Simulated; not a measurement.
# Sn2Ni2Y, a composed functional: a self-consistent calculation at fixed positions

Program: an electronic-structure code (development build), plane waves with its own PAW datasets. The cell is a known structure type with other elements put in, then strained and with its atoms displaced. It was generated, and needn't be a real material.

## Input

Lengths are in Å, energies in eV and positions fractional. Keys for the starting density, mixing and convergence are left out.

```yaml
crystal:
  lattice:
    - [0.039013, 4.073192, -0.009605]
    - [4.129249, 0.039013, 0.019443]
    - [2.060622, 2.067716, -5.032227]
  atoms:
    - { symbol: Sn, position: [0.37615, 0.352086, 0.255014] }
    - { symbol: Sn, position: [0.630305, 0.623913, 0.749574] }
    - { symbol: Ni, position: [0.731126, 0.243863, 0.514827], spin: 2.0 }
    - { symbol: Ni, position: [0.204082, 0.74903, 0.532649], spin: -2.0 }
    - { symbol: "Y", position: [0.003261, 0.004162, 0.000271] }
kpoints:
  mp_grid: { grid: [5, 5, 4], shift: [0, 0, 0] }
magnetization:
  spin_polarized: true
scf:
  occupations: { method: fermi_dirac }
hamiltonian:
  pseudopotentials: { kind: paw }
  xc: { preset: r2scan0, exx: 0.101 }
basis:
  ecutwfc: 500
```

## Result

- Free energy: -27625.9130 eV per cell, -5525.1826 eV per atom (its zero depends on the PAW datasets)
- Energy extrapolated to zero smearing: -27625.8852 eV per cell
- Valence electrons: 75
- k-points at the start of the run: 51
- Spin: collinear, with every site's spin moment under 0.01 μB

Electrons near each atom are the smooth valence density's integral over a sphere (radii in Å: Sn 1.40, Ni 1.38, Y 1.40). The spheres may overlap, only waves up to 11 Å⁻¹ are summed, and the values aren't ionic charges.

| Atom | Electrons |
|---|---|
| Sn 1 | 12.78 |
| Sn 2 | 12.97 |
| Ni 3 | 18.10 |
| Ni 4 | 18.18 |
| Y 5 | 8.92 |

Long-wave Fourier components of the smooth valence density, as its integral over the cell times exp(-iG·r), in electrons:

| h k l | d, Å | Re | Im |
|---|---|---|---|
| 0 0 1 | 5.037 | -24.4 | 4.82 |
| 0 1 0 | 3.833 | -5.70 | -1.14 |
| 0 1 1 | 3.808 | -10.0 | -0.79 |
| 1 0 1 | 3.782 | -7.99 | 0.28 |
| 1 0 0 | 3.769 | -4.47 | 0.65 |
| 1 1 1 | 2.927 | -6.07 | -1.69 |
| 1 -1 0 | 2.872 | -5.76 | -6.33 |
| 0 1 -1 | 2.617 | 16.3 | 1.04 |
| 1 0 2 | 2.597 | 13.9 | -0.55 |
| 0 1 2 | 2.593 | 17.1 | -0.56 |
| 1 0 -1 | 2.585 | 11.3 | -1.40 |
| 1 1 0 | 2.534 | 27.3 | 5.34 |
| 1 1 2 | 2.527 | 29.6 | -1.98 |
| 0 0 2 | 2.518 | 13.9 | -6.90 |

This state isn't known to be the ground state.
